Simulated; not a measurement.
# SnNi2Y, PBE: a self-consistent calculation at fixed positions

Program: an electronic-structure code (development build), plane waves with its own PAW datasets. The cell is disordered. It was generated, and needn't be a real material.

## Input

Lengths are in Å, energies in eV and positions fractional. Keys for the starting density, mixing and convergence are left out.

```yaml
crystal:
  lattice:
    - [4.369541, 0.314747, -0.115281]
    - [-0.309861, 4.399077, 0.389043]
    - [-0.983838, 0.502393, 3.935282]
  atoms:
    - { symbol: Sn, position: [0.753738, 0.296635, 0.959645] }
    - { symbol: Ni, position: [0.938521, 0.609974, 0.401741] }
    - { symbol: Ni, position: [0.394652, 0.681592, 0.030444] }
    - { symbol: "Y", position: [0.346263, 0.098054, 0.413996] }
kpoints:
  mp_grid: { grid: [4, 4, 5], shift: [0.5, 0.0, 0.5] }
magnetization:
  spin_polarized: false
scf:
  occupations: { method: fermi_dirac }
  lower_state_search: "off"
hamiltonian:
  pseudopotentials: { kind: paw }
  xc: pbe
basis:
  ecutwfc: 420
```

## Result

- Free energy: -21551.8572 eV per cell, -5387.9643 eV per atom (its zero depends on the PAW datasets)
- Energy extrapolated to zero smearing: -21551.8064 eV per cell
- Valence electrons: 61
- k-points at the start of the run: 40
- Spin: not polarised

Electrons near each atom are the smooth valence density's integral over a sphere (radii in Å: Sn 1.40, Ni 1.38, Y 1.40). The spheres may overlap, only waves up to 11 Å⁻¹ are summed, and the values aren't ionic charges.

| Atom | Electrons |
|---|---|
| Sn 1 | 12.58 |
| Ni 2 | 17.56 |
| Ni 3 | 17.66 |
| Y 4 | 9.11 |

Long-wave Fourier components of the smooth valence density, as its integral over the cell times exp(-iG·r), in electrons:

| h k l | d, Å | Re | Im |
|---|---|---|---|
| 0 1 0 | 4.307 | -15.6 | 9.82 |
| 1 0 0 | 4.228 | -1.75 | 0.68 |
| 0 0 1 | 3.844 | 6.25 | -12.6 |
| 1 0 -1 | 3.310 | -15.5 | 3.46 |
| 0 1 1 | 3.267 | 4.72 | 4.47 |
| 1 1 0 | 3.112 | 1.96 | -6.72 |
| 1 -1 0 | 2.930 | -17.1 | -5.96 |
| 1 -1 -1 | 2.842 | 1.18 | 22.1 |
| 0 1 -1 | 2.586 | -9.44 | -3.99 |
| 1 0 1 | 2.532 | -19.0 | -5.14 |
| 1 1 -1 | 2.451 | 28.6 | -17.4 |
| 1 1 1 | 2.388 | 29.5 | -1.07 |
| 0 2 0 | 2.154 | -8.84 | -19.2 |
| 2 0 0 | 2.114 | 3.91 | 21.5 |

This state isn't known to be the ground state.
